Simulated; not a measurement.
# Mg2AlB2, PBE: a self-consistent calculation at fixed positions

Program: an electronic-structure code (development build), plane waves with its own PAW datasets. The cell is a known structure type with other elements put in, then strained and with its atoms displaced. It was generated, and needn't be a real material.

## Input

Lengths are in Å, energies in eV and positions fractional. Keys for the starting density, mixing and convergence are left out.

```yaml
crystal:
  lattice:
    - [3.154638, 0.00037, 0.050404]
    - [1.576623, -5.777661, 0.087927]
    - [-0.049275, 0.032577, -2.975452]
  atoms:
    - { symbol: Mg, position: [0.136364, 0.711718, 0.006758] }
    - { symbol: Mg, position: [0.855772, 0.28537, 0.996221] }
    - { symbol: Al, position: [0.505442, 0.997024, 0.506047] }
    - { symbol: B, position: [0.70226, 0.593586, 0.513373] }
    - { symbol: B, position: [0.287481, 0.415556, 0.505552] }
kpoints:
  mp_grid: { grid: [6, 3, 6], shift: [0.0, 0.0, 0.0] }
magnetization:
  spin_polarized: false
scf:
  occupations: { method: fermi_dirac }
  lower_state_search: "off"
hamiltonian:
  pseudopotentials: { kind: paw }
  xc: pbe
basis:
  ecutwfc: 420
```

## Result

- Free energy: -4695.0146 eV per cell, -939.0029 eV per atom (its zero depends on the PAW datasets)
- Energy extrapolated to zero smearing: -4694.9885 eV per cell
- Valence electrons: 29
- k-points at the start of the run: 56
- Spin: not polarised

Electrons near each atom are the smooth valence density's integral over a sphere (radii in Å: Mg 1.40, Al 1.40, B 1.15). The spheres may overlap, only waves up to 11 Å⁻¹ are summed, and the values aren't ionic charges.

| Atom | Electrons |
|---|---|
| Mg 1 | 9.77 |
| Mg 2 | 9.69 |
| Al 3 | 2.37 |
| B 4 | 3.09 |
| B 5 | 3.07 |

Long-wave Fourier components of the smooth valence density, as its integral over the cell times exp(-iG·r), in electrons:

| h k l | d, Å | Re | Im |
|---|---|---|---|
| 0 1 0 | 5.777 | -6.31 | 0.12 |
| 1 0 0 | 3.043 | 7.75 | 0.22 |
| 1 1 0 | 3.042 | 7.23 | 0.31 |
| 0 0 1 | 2.974 | 10.9 | 0.07 |
| 0 2 0 | 2.888 | -10.9 | -0.29 |
| 0 1 -1 | 2.668 | -1.79 | -0.02 |
| 0 1 1 | 2.621 | -1.01 | -0.17 |
| 1 -1 0 | 2.441 | -10.2 | -0.08 |
| 1 2 0 | 2.439 | -10.4 | -0.55 |
| 1 1 -1 | 2.167 | 7.27 | 0.33 |
| 1 0 -1 | 2.155 | 8.25 | 0.30 |
| 1 0 1 | 2.100 | 7.41 | 0.10 |
| 0 2 -1 | 2.095 | -10.8 | -0.28 |
| 1 1 1 | 2.088 | 7.70 | 0.17 |

This state isn't known to be the ground state.
